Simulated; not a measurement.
# BPd3Dy, PBE: a self-consistent calculation at fixed positions

Program: an electronic-structure code (development build), plane waves with its own PAW datasets. The cell is a known structure type with other elements put in, at an estimated volume. It was generated, and needn't be a real material.

## Input

Lengths are in Å, energies in eV and positions fractional. Keys for the starting density, mixing and convergence are left out.

```yaml
crystal:
  lattice:
    - [4.312119, 0.0, 0.0]
    - [0.0, 4.312119, 0.0]
    - [0.0, 0.0, 4.312119]
  atoms:
    - { symbol: B, position: [0.5, 0.5, 0.5] }
    - { symbol: Pd, position: [0.0, 0.5, 0.5] }
    - { symbol: Pd, position: [0.5, 0.0, 0.5] }
    - { symbol: Pd, position: [0.5, 0.5, 0.0] }
    - { symbol: Dy, position: [0.0, 0.0, 0.0] }
kpoints:
  mp_grid: { grid: [4, 4, 4], shift: [0.0, 0.0, 0.0] }
magnetization:
  spin_polarized: false
scf:
  occupations: { method: fermi_dirac }
  lower_state_search: "off"
hamiltonian:
  pseudopotentials: { kind: paw }
  xc: pbe
basis:
  ecutwfc: 420
```

## Result

- Free energy: -31679.1554 eV per cell, -6335.8311 eV per atom (its zero depends on the PAW datasets)
- Energy extrapolated to zero smearing: -31678.6978 eV per cell
- Valence electrons: 77
- k-points at the start of the run: 10
- Spin: not polarised

Electrons near each atom are the smooth valence density's integral over a sphere (radii in Å: B 1.15, Pd 1.40, Dy 1.40). The spheres may overlap, only waves up to 11 Å⁻¹ are summed, and the values aren't ionic charges.

| Atom | Electrons |
|---|---|
| B 1 | 3.06 |
| Pd 2 | 17.43 |
| Pd 3 | 17.43 |
| Pd 4 | 17.43 |
| Dy 5 | 17.89 |

Long-wave Fourier components of the smooth valence density, as its integral over the cell times exp(-iG·r), in electrons:

| h k l | d, Å | Re | Im |
|---|---|---|---|
| 0 0 1 | 4.312 | -0.91 | 0.00 |
| 0 1 0 | 4.312 | -0.91 | 0.00 |
| 1 0 0 | 4.312 | -0.91 | 0.00 |
| 0 1 1 | 3.049 | 2.36 | 0.00 |
| 0 1 -1 | 3.049 | 2.36 | 0.00 |
| 1 0 1 | 3.049 | 2.36 | 0.00 |
| 1 0 -1 | 3.049 | 2.36 | 0.00 |
| 1 1 0 | 3.049 | 2.36 | 0.00 |
| 1 -1 0 | 3.049 | 2.36 | 0.00 |
| 1 1 1 | 2.490 | 39.3 | 0.00 |
| 1 1 -1 | 2.490 | 39.3 | 0.00 |
| 1 -1 1 | 2.490 | 39.3 | 0.00 |
| 1 -1 -1 | 2.490 | 39.3 | 0.00 |
| 0 0 2 | 2.156 | 34.7 | 0.00 |

This state isn't known to be the ground state.
